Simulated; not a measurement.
# RhF6O2, PBE: a self-consistent calculation at fixed positions

Program: an electronic-structure code (development build), plane waves with its own PAW datasets. The cell is strained, with displaced atoms. It was generated, and needn't be a real material.

## Input

Lengths are in Å, energies in eV and positions fractional. Keys for the starting density, mixing and convergence are left out.

```yaml
crystal:
  lattice:
    - [4.696531, -0.077113, 0.042147]
    - [0.926436, 4.802883, 0.024383]
    - [0.054772, 0.999037, 5.014113]
  atoms:
    - { symbol: Rh, position: [0.006552, 2.1e-05, 0.995306] }
    - { symbol: F, position: [0.086692, 0.227796, 0.682812] }
    - { symbol: F, position: [0.910515, 0.767697, 0.316446] }
    - { symbol: O, position: [0.536922, 0.573832, 0.550023] }
    - { symbol: O, position: [0.462917, 0.431183, 0.440965] }
    - { symbol: F, position: [0.230926, 0.690282, 0.910476] }
    - { symbol: F, position: [0.770852, 0.304861, 0.099649] }
    - { symbol: F, position: [0.28922, 0.050645, 0.194846] }
    - { symbol: F, position: [0.711195, 0.948766, 0.804514] }
kpoints:
  mp_grid: { grid: [4, 4, 4], shift: [0.0, 0.0, 0.0] }
magnetization:
  spin_polarized: false
scf:
  occupations: { method: fermi_dirac }
  lower_state_search: "off"
hamiltonian:
  pseudopotentials: { kind: paw }
  xc: pbe
basis:
  ecutwfc: 420
```

## Result

- Free energy: -12374.2156 eV per cell, -1374.9128 eV per atom (its zero depends on the PAW datasets)
- Energy extrapolated to zero smearing: -12374.0021 eV per cell
- Valence electrons: 71
- k-points at the start of the run: 36
- Spin: not polarised

Electrons near each atom are the smooth valence density's integral over a sphere (radii in Å: Rh 1.40, F 0.96, O 0.95). The spheres may overlap, only waves up to 11 Å⁻¹ are summed, and the values aren't ionic charges.

| Atom | Electrons |
|---|---|
| Rh 1 | 18.00 |
| F 2 | 6.69 |
| F 3 | 6.66 |
| O 4 | 6.25 |
| O 5 | 6.25 |
| F 6 | 6.69 |
| F 7 | 6.67 |
| F 8 | 6.73 |
| F 9 | 6.72 |

Long-wave Fourier components of the smooth valence density, as its integral over the cell times exp(-iG·r), in electrons:

| h k l | d, Å | Re | Im |
|---|---|---|---|
| 0 0 1 | 5.010 | 13.8 | -0.23 |
| 0 1 0 | 4.721 | 13.5 | 0.12 |
| 1 0 0 | 4.625 | 12.9 | -0.43 |
| 0 1 1 | 3.838 | 19.3 | 0.77 |
| 1 1 0 | 3.634 | 18.0 | -0.59 |
| 1 0 -1 | 3.431 | 14.9 | -1.25 |
| 1 0 1 | 3.367 | 16.2 | -0.20 |
| 1 1 1 | 3.157 | 12.0 | -0.06 |
| 0 1 -1 | 3.138 | 17.8 | -0.70 |
| 1 -1 0 | 3.050 | 15.6 | -0.12 |
| 1 -1 -1 | 2.785 | 10.8 | -0.78 |
| 1 1 -1 | 2.765 | 12.0 | -0.10 |
| 0 0 2 | 2.505 | 3.98 | 0.54 |
| 1 -1 1 | 2.456 | -25.2 | 0.10 |

This state isn't known to be the ground state.
